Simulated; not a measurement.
# Pt4Ho2Os4Pr2, r2SCAN: a self-consistent calculation at fixed positions

Program: an electronic-structure code (development build), plane waves with its own PAW datasets. The cell is a stack of two films. It was generated, and needn't be a real material.

## Input

Lengths are in Å, energies in eV and positions fractional. Keys for the starting density, mixing and convergence are left out.

```yaml
crystal:
  lattice:
    - [5.28723, 0.077928, -0.090811]
    - [2.711102, 4.810752, 0.023561]
    - [-0.15948, 0.139855, 9.348739]
  atoms:
    - { symbol: Pt, position: [0.654845, 0.415548, 0.083501] }
    - { symbol: Pt, position: [0.659806, 0.915046, 0.094052] }
    - { symbol: Pt, position: [0.155706, 0.41913, 0.091755] }
    - { symbol: Pt, position: [0.824251, 0.590339, 0.31833] }
    - { symbol: Ho, position: [0.154829, 0.911177, 0.247315] }
    - { symbol: Ho, position: [0.480471, 0.251918, 0.372615] }
    - { symbol: Os, position: [0.904034, 0.778006, 0.891162] }
    - { symbol: Os, position: [0.926334, 0.266303, 0.902969] }
    - { symbol: Os, position: [0.439077, 0.745402, 0.902157] }
    - { symbol: Os, position: [0.762879, 0.593723, 0.665303] }
    - { symbol: Pr, position: [0.108556, 0.926225, 0.596969] }
    - { symbol: Pr, position: [0.405693, 0.271045, 0.71431] }
kpoints:
  mp_grid: { grid: [4, 4, 2], shift: [0.0, 0.0, 0.0] }
magnetization:
  spin_polarized: false
scf:
  occupations: { method: fermi_dirac }
  lower_state_search: standard
hamiltonian:
  pseudopotentials: { kind: paw }
  xc: r2scan
basis:
  ecutwfc: 500
```

## Result

- Free energy: -132285.5216 eV per cell, -11023.7935 eV per atom (its zero depends on the PAW datasets)
- Energy extrapolated to zero smearing: -132284.8130 eV per cell
- Valence electrons: 204
- k-points at the start of the run: 20
- Spin: not polarised

Electrons near each atom are the smooth valence density's integral over a sphere (radii in Å: Pt 1.40, Ho 1.40, Os 1.40, Pr 1.40). The spheres may overlap, only waves up to 11 Å⁻¹ are summed, and the values aren't ionic charges.

| Atom | Electrons |
|---|---|
| Pt 1 | 17.89 |
| Pt 2 | 17.58 |
| Pt 3 | 17.42 |
| Pt 4 | 17.02 |
| Ho 5 | 19.00 |
| Ho 6 | 18.98 |
| Os 7 | 15.34 |
| Os 8 | 15.46 |
| Os 9 | 15.27 |
| Os 10 | 14.78 |
| Pr 11 | 10.52 |
| Pr 12 | 10.55 |

Long-wave Fourier components of the smooth valence density, as its integral over the cell times exp(-iG·r), in electrons:

| h k l | d, Å | Re | Im |
|---|---|---|---|
| 0 0 1 | 9.341 | 38.9 | -18.9 |
| 0 1 0 | 4.769 | -13.9 | 7.43 |
| 1 1 0 | 4.681 | -10.4 | -6.06 |
| 0 0 2 | 4.671 | -8.70 | 0.97 |
| 1 0 0 | 4.564 | 1.83 | 18.8 |
| 0 1 1 | 4.300 | -12.6 | 4.94 |
| 1 1 -1 | 4.212 | -12.0 | -9.31 |
| 0 1 -1 | 4.196 | 1.41 | 9.11 |
| 1 0 -1 | 4.175 | 10.8 | 6.47 |
| 1 1 1 | 4.158 | 8.65 | -6.79 |
| 1 0 1 | 4.031 | 0.15 | 14.8 |
| 0 1 2 | 3.388 | -4.46 | -5.14 |
| 1 0 -2 | 3.340 | -5.70 | 8.53 |
| 1 1 -2 | 3.333 | 1.58 | 0.54 |

This state isn't known to be the ground state.
